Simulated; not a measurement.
# Sr2O3Cu, a composed functional: a self-consistent calculation at fixed positions

Program: an electronic-structure code (development build), plane waves with its own PAW datasets. The cell is a known structure type with other elements put in, at an estimated volume. It was generated, and needn't be a real material.

## Input

Lengths are in Å, energies in eV and positions fractional. Keys for the starting density, mixing and convergence are left out.

```yaml
crystal:
  lattice:
    - [2.487821, 2.548881, 0.0]
    - [2.487821, -2.548881, 0.0]
    - [1.574453, 0.0, -11.132347]
  atoms:
    - { symbol: Sr, position: [0.433, 0.433, 0.728] }
    - { symbol: Sr, position: [0.567, 0.567, 0.272] }
    - { symbol: O, position: [0.0, 0.0, 0.657] }
    - { symbol: O, position: [0.0, 0.0, 0.343] }
    - { symbol: Cu, position: [0.0, 0.0, 0.5], spin: 1.0 }
    - { symbol: O, position: [0.5, 0.5, 0.5] }
kpoints:
  mp_grid: { grid: [3, 3, 1], shift: [0, 0, 0] }
magnetization:
  spin_polarized: true
scf:
  occupations: { method: fermi_dirac }
hamiltonian:
  pseudopotentials: { kind: paw }
  xc: { preset: r2scan0, exx: 0.378 }
basis:
  ecutwfc: 500
```

## Result

The hybrid ran on the mesh above. Its free energy and density were then corrected to a 5×5×2 mesh, by adding the change that an r2SCAN run showed between the two meshes.

- Free energy: -15442.9527 eV per cell, -2573.8254 eV per atom (its zero depends on the PAW datasets)
- Valence electrons: 57
- k-points at the start of the run: 4
- Spin: collinear
- Total spin moment of the cell: about 1.8 μB

Electrons near each atom are the smooth valence density's integral over a sphere (radii in Å: Sr 1.40, O 0.95, Cu 1.40). The spheres may overlap, only waves up to 11 Å⁻¹ are summed, and the values aren't ionic charges. The spin moments are the program's own, from other spheres that don't overlap.

| Atom | Electrons | Spin moment, μB |
|---|---|---|
| Sr 1 | 8.03 | 0.00 |
| Sr 2 | 8.03 | 0.00 |
| O 3 | 5.77 | 0.02 |
| O 4 | 5.77 | 0.02 |
| Cu 5 | 19.13 | 0.78 |
| O 6 | 5.48 | 0.75 |

Long-wave Fourier components of the smooth valence density, as its integral over the cell times exp(-iG·r), in electrons:

| h k l | d, Å | Re | Im |
|---|---|---|---|
| 0 0 1 | 11.132 | -33.7 | 0.00 |
| 0 0 2 | 5.566 | 3.99 | 0.00 |
| 0 0 3 | 3.711 | -5.40 | 0.00 |
| 0 1 0 | 3.543 | 10.5 | 0.00 |
| 1 0 0 | 3.543 | 10.5 | 0.00 |
| 0 1 1 | 3.478 | -10.1 | 0.00 |
| 1 0 1 | 3.478 | -10.1 | 0.00 |
| 0 1 -1 | 3.282 | -18.4 | 0.00 |
| 1 0 -1 | 3.282 | -18.4 | 0.00 |
| 0 1 2 | 3.135 | 13.7 | 0.00 |
| 1 0 2 | 3.135 | 13.7 | 0.00 |
| 0 1 -2 | 2.861 | 14.9 | 0.00 |
| 1 0 -2 | 2.861 | 14.9 | 0.00 |
| 0 0 4 | 2.783 | 19.6 | 0.00 |

A later search on this cell and these settings reached a lower state, so the state above isn't the ground state.
